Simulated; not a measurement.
# Cm2Cl6, PBE: a self-consistent calculation at fixed positions

Program: an electronic-structure code (development build), plane waves with its own PAW datasets. The cell is strained, with displaced atoms. It was generated, and needn't be a real material.

## Input

Lengths are in Å, energies in eV and positions fractional. Keys for the starting density, mixing and convergence are left out.

```yaml
crystal:
  lattice:
    - [3.730543, 6.291067, -0.051765]
    - [-3.892016, 6.384294, 0.014708]
    - [-0.037724, -0.012142, 4.15654]
  atoms:
    - { symbol: Cm, position: [0.33437, 0.332255, 0.242669] }
    - { symbol: Cm, position: [0.660924, 0.662145, 0.752272] }
    - { symbol: Cl, position: [0.392699, 0.912802, 0.249696] }
    - { symbol: Cl, position: [0.090261, 0.303754, 0.745478] }
    - { symbol: Cl, position: [0.695286, 0.394145, 0.246691] }
    - { symbol: Cl, position: [0.618477, 0.082983, 0.749115] }
    - { symbol: Cl, position: [0.9095, 0.703024, 0.252171] }
    - { symbol: Cl, position: [0.305363, 0.610356, 0.745187] }
kpoints:
  mp_grid: { grid: [3, 3, 4], shift: [0.5, 0.0, 0.0] }
magnetization:
  spin_polarized: false
scf:
  occupations: { method: fermi_dirac }
  lower_state_search: "off"
hamiltonian:
  pseudopotentials: { kind: paw }
  xc: pbe
basis:
  ecutwfc: 420
```

## Result

- Free energy: -38871.9280 eV per cell, -4858.9910 eV per atom (its zero depends on the PAW datasets)
- Energy extrapolated to zero smearing: -38871.1398 eV per cell
- Valence electrons: 78
- k-points at the start of the run: 19
- Spin: not polarised

Electrons near each atom are the smooth valence density's integral over a sphere (radii in Å: Cm 1.40, Cl 1.28). The spheres may overlap, only waves up to 11 Å⁻¹ are summed, and the values aren't ionic charges.

| Atom | Electrons |
|---|---|
| Cm 1 | 15.29 |
| Cm 2 | 15.30 |
| Cl 3 | 6.22 |
| Cl 4 | 6.23 |
| Cl 5 | 6.24 |
| Cl 6 | 6.21 |
| Cl 7 | 6.21 |
| Cl 8 | 6.24 |

Long-wave Fourier components of the smooth valence density, as its integral over the cell times exp(-iG·r), in electrons:

| h k l | d, Å | Re | Im |
|---|---|---|---|
| 0 1 0 | 6.604 | -18.2 | 0.10 |
| 1 0 0 | 6.459 | -18.7 | 0.12 |
| 1 1 0 | 6.336 | -17.0 | -0.33 |
| 0 0 1 | 4.156 | 0.48 | 0.01 |
| 1 -1 0 | 3.810 | 13.8 | 0.38 |
| 1 2 0 | 3.734 | 12.9 | 1.55 |
| 2 1 0 | 3.656 | 12.4 | 1.40 |
| 0 1 1 | 3.537 | -12.1 | -0.75 |
| 1 0 -1 | 3.525 | 11.3 | 0.03 |
| 0 1 -1 | 3.498 | 11.5 | 0.00 |
| 1 1 -1 | 3.485 | -12.4 | -0.57 |
| 1 0 1 | 3.466 | -12.1 | -0.20 |
| 1 1 1 | 3.465 | 12.0 | 0.95 |
| 0 2 0 | 3.302 | -10.8 | -0.05 |

This state isn't known to be the ground state.
